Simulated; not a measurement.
# Nd2Mg2, PBE with spin-orbit coupling: a self-consistent calculation at fixed positions

Program: an electronic-structure code (development build), plane waves with its own PAW datasets. The cell matches entry 1523861 of the Crystallography Open Database, at 1.032 times its volume per atom.

## Input

Lengths are in Å, energies in eV and positions fractional. Keys for the starting density, mixing and convergence are left out.

```yaml
crystal:
  lattice:
    - [3.92169533, 3.92169533, 0.0]
    - [3.92169533, -3.92169533, 0.0]
    - [0.0, 0.0, 3.92169533]
  atoms:
    - { symbol: Nd, position: [0.0, 0.5, 0.5], spin: 3, spin_axis: [0.0, 0.0, 1.0] }
    - { symbol: Nd, position: [0.5, 0.0, 0.5], spin: 3, spin_axis: [0.0, 0.0, 1.0] }
    - { symbol: Mg, position: [0.0, 0.0, 0.0] }
    - { symbol: Mg, position: [0.5, 0.5, 0.0] }
kpoints:
  mp_grid: { grid: [3, 3, 5], shift: [0.5, 0.5, 0.0] }
magnetization:
  noncollinear: true
  spin_orbit: true
scf:
  occupations: { method: fermi_dirac, width: 0.0111 }
hamiltonian:
  pseudopotentials: { kind: paw_fr }
  xc: pbe
basis:
  ecutwfc: 420
```

## Result

- Free energy: -18524.2767 eV per cell, -4631.0692 eV per atom (its zero depends on the PAW datasets)
- Energy extrapolated to zero smearing: -18524.2757 eV per cell
- Valence electrons: 48
- k-points at the start of the run: 9
- Spin: spinor wavefunctions
- Total spin moment of the cell: about (0.0, 0.0, 7.6) μB

Electrons near each atom are the smooth valence density's integral over a sphere (radii in Å: Nd 1.40, Mg 1.40). The spheres may overlap, only waves up to 11 Å⁻¹ are summed, and the values aren't ionic charges. The spin moments are the program's own, under a smooth weight round each atom that overlaps its neighbours', so an atom can show some of a neighbour's spin and they needn't add up to the total.

| Atom | Electrons | Spin moment (x, y, z), μB |
|---|---|---|
| Nd 1 | 11.52 | 0.00, 0.00, 3.11 |
| Nd 2 | 11.52 | 0.00, 0.00, 3.11 |
| Mg 3 | 8.92 | 0.00, 0.00, 0.03 |
| Mg 4 | 8.92 | 0.00, 0.00, 0.03 |

Long-wave Fourier components of the smooth valence density, as its integral over the cell times exp(-iG·r), in electrons:

| h k l | d, Å | Re | Im |
|---|---|---|---|
| 1 1 0 | 3.922 | -1.37 | 0.00 |
| 0 0 1 | 3.922 | -1.37 | 0.00 |
| 1 -1 0 | 3.922 | -1.37 | 0.00 |
| 0 2 0 | 2.773 | 25.4 | 0.00 |
| 1 1 1 | 2.773 | 25.5 | 0.00 |
| 1 1 -1 | 2.773 | 25.5 | 0.00 |
| 1 -1 1 | 2.773 | 25.5 | 0.00 |
| 1 -1 -1 | 2.773 | 25.5 | 0.00 |
| 2 0 0 | 2.773 | 25.4 | 0.00 |
| 2 0 1 | 2.264 | 3.57 | 0.00 |
| 2 0 -1 | 2.264 | 3.57 | 0.00 |
| 0 2 1 | 2.264 | 3.57 | 0.00 |
| 0 2 -1 | 2.264 | 3.57 | 0.00 |
| 2 2 0 | 1.961 | 17.6 | 0.00 |

This state isn't known to be the ground state. An open f shell has many self-consistent states, and a run often ends in a higher one.
